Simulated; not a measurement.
# Er2Rb2, PBE: a self-consistent calculation at fixed positions

Program: an electronic-structure code (development build), plane waves with its own PAW datasets. The cell is a known structure type with other elements put in, at an estimated volume. It was generated, and needn't be a real material.

## Input

Lengths are in Å, energies in eV and positions fractional. Keys for the starting density, mixing and convergence are left out.

```yaml
crystal:
  lattice:
    - [4.30022913, 2.6077691, 0.0]
    - [4.30022913, -2.6077691, 0.0]
    - [1.2182715, -2.6077691, -8.72940686]
  atoms:
    - { symbol: Er, position: [0.25, 0.5, 0.75], spin: 3.0 }
    - { symbol: Er, position: [0.75, 0.5, 0.25], spin: -3.0 }
    - { symbol: Rb, position: [0.0, 0.0, 0.0] }
    - { symbol: Rb, position: [0.5, 0.0, 0.5] }
kpoints:
  mp_grid: { grid: [4, 4, 2], shift: [0.5, 0.0, 0.5] }
magnetization:
  spin_polarized: true
scf:
  occupations: { method: fermi_dirac, width: 0.0285 }
hamiltonian:
  pseudopotentials: { kind: paw }
  xc: pbe
basis:
  ecutwfc: 420
```

## Result

- Free energy: -30705.5121 eV per cell, -7676.3780 eV per atom (its zero depends on the PAW datasets)
- Energy extrapolated to zero smearing: -30705.4660 eV per cell
- Valence electrons: 62
- k-points at the start of the run: 16
- Spin: collinear
- Total spin moment of the cell: about 0.0 μB

Electrons near each atom are the smooth valence density's integral over a sphere (radii in Å: Er 1.40, Rb 1.40). The spheres may overlap, only waves up to 11 Å⁻¹ are summed, and the values aren't ionic charges. The spin moments are the program's own, from other spheres that don't overlap.

| Atom | Electrons | Spin moment, μB |
|---|---|---|
| Er 1 | 19.84 | 2.29 |
| Er 2 | 19.84 | -2.29 |
| Rb 3 | 7.50 | 0.00 |
| Rb 4 | 7.50 | 0.00 |

Long-wave Fourier components of the smooth valence density, as its integral over the cell times exp(-iG·r), in electrons:

| h k l | d, Å | Re | Im |
|---|---|---|---|
| 0 0 2 | 4.365 | -23.0 | 0.00 |
| 1 0 -1 | 4.238 | -22.9 | 0.00 |
| 0 1 0 | 4.238 | -22.9 | 0.00 |
| 1 1 1 | 4.055 | -22.7 | 0.00 |
| 0 1 2 | 3.664 | 42.4 | 0.00 |
| 1 0 1 | 3.664 | 42.4 | 0.00 |
| 1 1 -1 | 3.635 | 42.2 | 0.00 |
| 0 1 -2 | 2.655 | 33.9 | 0.00 |
| 1 0 -3 | 2.655 | 33.9 | 0.00 |
| 1 -1 -1 | 2.608 | 33.4 | 0.00 |
| 1 1 3 | 2.574 | 33.0 | 0.00 |
| 1 2 1 | 2.512 | 32.2 | 0.00 |
| 2 1 0 | 2.512 | 32.2 | 0.00 |
| 1 1 -3 | 2.261 | -18.4 | 0.00 |

This state isn't known to be the ground state. An open f shell has many self-consistent states, and a run often ends in a higher one.
